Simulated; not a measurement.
# LaB2Ru3, PBE: a self-consistent calculation at fixed positions

Program: an electronic-structure code (development build), plane waves with its own PAW datasets. The cell is a known structure type with other elements put in, then strained and with its atoms displaced. It was generated, and needn't be a real material.

## Input

Lengths are in Å, energies in eV and positions fractional. Keys for the starting density, mixing and convergence are left out.

```yaml
crystal:
  lattice:
    - [2.739511, 4.629024, -0.061496]
    - [-2.811882, 4.670807, -0.123166]
    - [0.034039, -0.058847, 3.227413]
  atoms:
    - { symbol: La, position: [0.011722, 0.013386, 0.009833] }
    - { symbol: B, position: [0.357804, 0.329225, 0.984305] }
    - { symbol: B, position: [0.634185, 0.697463, 0.994703] }
    - { symbol: Ru, position: [0.5011, 0.515622, 0.511264] }
    - { symbol: Ru, position: [0.506778, 0.987169, 0.50147] }
    - { symbol: Ru, position: [0.02031, 0.502974, 0.48401] }
kpoints:
  mp_grid: { grid: [4, 4, 6], shift: [0.5, 0.0, 0.5] }
magnetization:
  spin_polarized: false
scf:
  occupations: { method: fermi_dirac }
  lower_state_search: "off"
hamiltonian:
  pseudopotentials: { kind: paw }
  xc: pbe
basis:
  ecutwfc: 420
```

## Result

- Free energy: -24199.7691 eV per cell, -4033.2948 eV per atom (its zero depends on the PAW datasets)
- Energy extrapolated to zero smearing: -24199.6901 eV per cell
- Valence electrons: 65
- k-points at the start of the run: 48
- Spin: not polarised

Electrons near each atom are the smooth valence density's integral over a sphere (radii in Å: La 1.40, B 1.15, Ru 1.40). The spheres may overlap, only waves up to 11 Å⁻¹ are summed, and the values aren't ionic charges.

| Atom | Electrons |
|---|---|
| La 1 | 8.39 |
| B 2 | 2.94 |
| B 3 | 3.08 |
| Ru 4 | 15.54 |
| Ru 5 | 15.54 |
| Ru 6 | 15.31 |

Long-wave Fourier components of the smooth valence density, as the integral over the cell of the density times exp(-iG·r), in electrons:

| h k l | d, Å | Re | Im |
|---|---|---|---|
| 0 1 0 | 4.796 | -7.59 | 2.11 |
| 1 0 0 | 4.734 | -8.75 | -1.61 |
| 1 1 0 | 4.647 | -7.74 | -0.97 |
| 0 0 1 | 3.225 | -23.2 | -0.27 |
| 1 -1 0 | 2.775 | -3.32 | 3.25 |
| 0 1 -1 | 2.724 | 11.1 | -1.99 |
| 1 2 0 | 2.722 | -3.30 | -1.85 |
| 1 1 -1 | 2.698 | 10.8 | -1.63 |
| 2 1 0 | 2.688 | -3.13 | 2.52 |
| 1 0 -1 | 2.667 | 10.5 | 2.28 |
| 1 0 1 | 2.664 | 10.3 | -1.45 |
| 0 1 1 | 2.631 | 10.6 | -1.79 |
| 1 1 1 | 2.604 | 10.4 | 0.67 |
| 0 2 0 | 2.398 | 23.6 | -0.68 |

This state isn't known to be the ground state.
